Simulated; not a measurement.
# H18O12Li6, r2SCAN: a self-consistent calculation at fixed positions

Program: an electronic-structure code (development build), plane waves with its own PAW datasets. The cell is a slab in vacuum. It was generated, and needn't be a real material.

## Input

Lengths are in Å, energies in eV and positions fractional. Keys for the starting density, mixing and convergence are left out.

```yaml
crystal:
  lattice:
    - [5.704934, 0.0, 0.0]
    - [1.188211, -5.25422, 0.0]
    - [0.0, 0.0, 25.73150768]
  atoms:
    - { symbol: H, position: [0.844487, 0.04142, 0.3777555] }
    - { symbol: H, position: [0.011113, 0.157389, 0.49407661] }
    - { symbol: H, position: [0.174262, 0.273655, 0.61116036] }
    - { symbol: H, position: [0.013849, 0.818401, 0.35536957] }
    - { symbol: H, position: [0.181162, 0.913358, 0.47123542] }
    - { symbol: H, position: [0.352549, 0.049914, 0.58621317] }
    - { symbol: H, position: [0.381156, 0.110695, 0.4434337] }
    - { symbol: H, position: [0.563316, 0.230003, 0.55610107] }
    - { symbol: H, position: [0.223915, 0.005522, 0.33033432] }
    - { symbol: H, position: [0.043338, 0.249351, 0.35477225] }
    - { symbol: H, position: [0.184083, 0.380889, 0.46795637] }
    - { symbol: H, position: [0.37601, 0.489762, 0.58333538] }
    - { symbol: O, position: [0.857941, 0.840319, 0.37561295] }
    - { symbol: O, position: [0.050013, 0.931632, 0.49542412] }
    - { symbol: O, position: [0.200008, 0.045582, 0.60938002] }
    - { symbol: O, position: [0.694399, 0.55003, 0.66966568] }
    - { symbol: O, position: [0.386344, 0.314389, 0.44497145] }
    - { symbol: O, position: [0.534817, 0.432046, 0.56042108] }
    - { symbol: Li, position: [0.665475, 0.655742, 0.33808873] }
    - { symbol: Li, position: [0.827644, 0.770771, 0.45377845] }
    - { symbol: Li, position: [0.976835, 0.891193, 0.5703114] }
    - { symbol: Li, position: [0.401887, 0.384794, 0.36980587] }
    - { symbol: Li, position: [0.572692, 0.483562, 0.48733242] }
    - { symbol: Li, position: [0.736525, 0.61129, 0.60323814] }
    - { symbol: H, position: [0.893008, 0.327683, 0.42381091] }
    - { symbol: H, position: [0.070483, 0.438312, 0.54139727] }
    - { symbol: H, position: [0.235586, 0.56413, 0.65556585] }
    - { symbol: H, position: [0.332384, 0.839898, 0.39877399] }
    - { symbol: H, position: [0.49727, 0.942559, 0.51602888] }
    - { symbol: H, position: [0.655994, 0.059911, 0.62765198] }
    - { symbol: O, position: [0.742727, 0.304446, 0.34006928] }
    - { symbol: O, position: [0.898178, 0.425522, 0.45578725] }
    - { symbol: O, position: [0.046284, 0.536133, 0.57138891] }
    - { symbol: O, position: [0.327606, 0.747403, 0.36211293] }
    - { symbol: O, position: [0.495789, 0.855509, 0.48524968] }
    - { symbol: O, position: [0.671434, 0.987148, 0.59749586] }
kpoints:
  mp_grid: { grid: [3, 4, 1], shift: [0.5, 0.0, 0.0] }
magnetization:
  spin_polarized: false
scf:
  occupations: { method: fermi_dirac }
  lower_state_search: "off"
hamiltonian:
  pseudopotentials: { kind: paw }
  xc: r2scan
efield:
  axis: 3
  dipole_correction: true
basis:
  ecutwfc: 500
```

## Result

- Free energy: -8335.2557 eV per cell, -231.5349 eV per atom (its zero depends on the PAW datasets)
- Energy extrapolated to zero smearing: -8335.0938 eV per cell
- Valence electrons: 108
- k-points at the start of the run: 7
- Spin: not polarised

Electrons near each atom are the smooth valence density's integral over a sphere (radii in Å: H 0.66, O 0.95, Li 1.40). The spheres may overlap, only waves up to 11 Å⁻¹ are summed, and the values aren't ionic charges.

| Atom | Electrons |
|---|---|
| H 1 | 0.84 |
| H 2 | 0.66 |
| H 3 | 0.64 |
| H 4 | 0.95 |
| H 5 | 1.09 |
| H 6 | 0.87 |
| H 7 | 0.78 |
| H 8 | 0.84 |
| H 9 | 0.45 |
| H 10 | 0.48 |
| H 11 | 0.58 |
| H 12 | 0.82 |
| O 13 | 5.95 |
| O 14 | 5.91 |
| O 15 | 5.76 |
| O 16 | 5.23 |
| O 17 | 5.77 |
| O 18 | 5.90 |
| Li 19 | 3.58 |
| Li 20 | 3.69 |
| Li 21 | 3.98 |
| Li 22 | 3.21 |
| Li 23 | 3.78 |
| Li 24 | 4.07 |
| H 25 | 1.02 |
| H 26 | 1.17 |
| H 27 | 0.35 |
| H 28 | 0.83 |
| H 29 | 1.19 |
| H 30 | 1.36 |
| O 31 | 5.48 |
| O 32 | 5.85 |
| O 33 | 5.87 |
| O 34 | 5.71 |
| O 35 | 5.91 |
| O 36 | 5.95 |

Long-wave Fourier components of the smooth valence density, as its integral over the cell times exp(-iG·r), in electrons:

| h k l | d, Å | Re | Im |
|---|---|---|---|
| 0 0 1 | 25.732 | -86.9 | -4.62 |
| 0 0 2 | 12.866 | 38.7 | 3.82 |
| 0 0 3 | 8.577 | 4.27 | 2.61 |
| 0 0 4 | 6.433 | -19.8 | -8.89 |
| 1 0 0 | 5.564 | -2.96 | 9.69 |
| 1 0 1 | 5.439 | 1.44 | -5.62 |
| 1 0 -1 | 5.439 | 1.61 | -4.28 |
| 0 1 0 | 5.254 | -4.70 | 5.78 |
| 0 1 1 | 5.148 | 2.86 | -4.88 |
| 0 1 -1 | 5.148 | 1.73 | -3.46 |
| 0 0 5 | 5.146 | 10.4 | 7.68 |
| 1 0 2 | 5.107 | 1.11 | -3.92 |
| 1 0 -2 | 5.107 | 1.31 | -4.84 |
| 0 1 2 | 4.864 | 0.35 | -0.29 |

This state isn't known to be the ground state.
